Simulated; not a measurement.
# Ga2PrRu3, PBE: a self-consistent calculation at fixed positions

Program: an electronic-structure code (development build), plane waves with its own PAW datasets. The cell is a known structure type with other elements put in, then strained and with its atoms displaced. It was generated, and needn't be a real material.

## Input

Lengths are in Å, energies in eV and positions fractional. Keys for the starting density, mixing and convergence are left out.

```yaml
crystal:
  lattice:
    - [2.969461, 5.056104, 0.096931]
    - [-2.993848, 5.070184, 0.050948]
    - [0.025061, 0.046532, 3.409717]
  atoms:
    - { symbol: Ga, position: [0.364079, 0.318425, 0.901128] }
    - { symbol: Ga, position: [0.667197, 0.716598, 0.067671] }
    - { symbol: Pr, position: [0.995862, 0.979676, 0.980994] }
    - { symbol: Ru, position: [0.457085, 0.525353, 0.480172] }
    - { symbol: Ru, position: [0.53274, 0.017344, 0.515049] }
    - { symbol: Ru, position: [0.009656, 0.484506, 0.552842] }
kpoints:
  mp_grid: { grid: [4, 4, 5], shift: [0.5, 0.0, 0.5] }
magnetization:
  spin_polarized: true
scf:
  occupations: { method: fermi_dirac }
hamiltonian:
  pseudopotentials: { kind: paw }
  xc: pbe
basis:
  ecutwfc: 420
```

## Result

- Free energy: -32133.8966 eV per cell, -5355.6494 eV per atom (its zero depends on the PAW datasets)
- Energy extrapolated to zero smearing: -32133.7436 eV per cell
- Valence electrons: 87
- k-points at the start of the run: 40
- Spin: collinear
- Total spin moment of the cell: about 1.6 μB

Electrons near each atom are the smooth valence density's integral over a sphere (radii in Å: Ga 1.40, Pr 1.40, Ru 1.40). The spheres may overlap, only waves up to 11 Å⁻¹ are summed, and the values aren't ionic charges. The spin moments are the program's own, from other spheres that don't overlap.

| Atom | Electrons | Spin moment, μB |
|---|---|---|
| Ga 1 | 13.80 | 0.00 |
| Ga 2 | 12.90 | 0.00 |
| Pr 3 | 10.41 | 2.00 |
| Ru 4 | 15.40 | -0.15 |
| Ru 5 | 15.75 | -0.12 |
| Ru 6 | 15.28 | -0.17 |

Long-wave Fourier components of the smooth valence density, as its integral over the cell times exp(-iG·r), in electrons:

| h k l | d, Å | Re | Im |
|---|---|---|---|
| 0 1 0 | 5.149 | -10.9 | 1.36 |
| 1 0 0 | 5.126 | -16.2 | -0.10 |
| 1 1 0 | 5.062 | -16.5 | 9.32 |
| 0 0 1 | 3.408 | -8.32 | 5.70 |
| 1 -1 0 | 2.981 | 12.4 | 6.07 |
| 1 2 0 | 2.943 | 12.6 | 1.78 |
| 2 1 0 | 2.930 | 12.3 | -12.5 |
| 1 0 1 | 2.875 | 12.5 | 5.15 |
| 1 1 1 | 2.865 | -2.80 | -5.43 |
| 0 1 1 | 2.844 | 17.7 | 0.61 |
| 0 1 -1 | 2.840 | 0.18 | 4.18 |
| 1 0 -1 | 2.803 | -1.35 | 0.54 |
| 1 1 -1 | 2.791 | 11.5 | 2.13 |
| 0 2 0 | 2.575 | 15.2 | 1.26 |

This state isn't known to be the ground state. An open f shell has many self-consistent states, and a run often ends in a higher one.
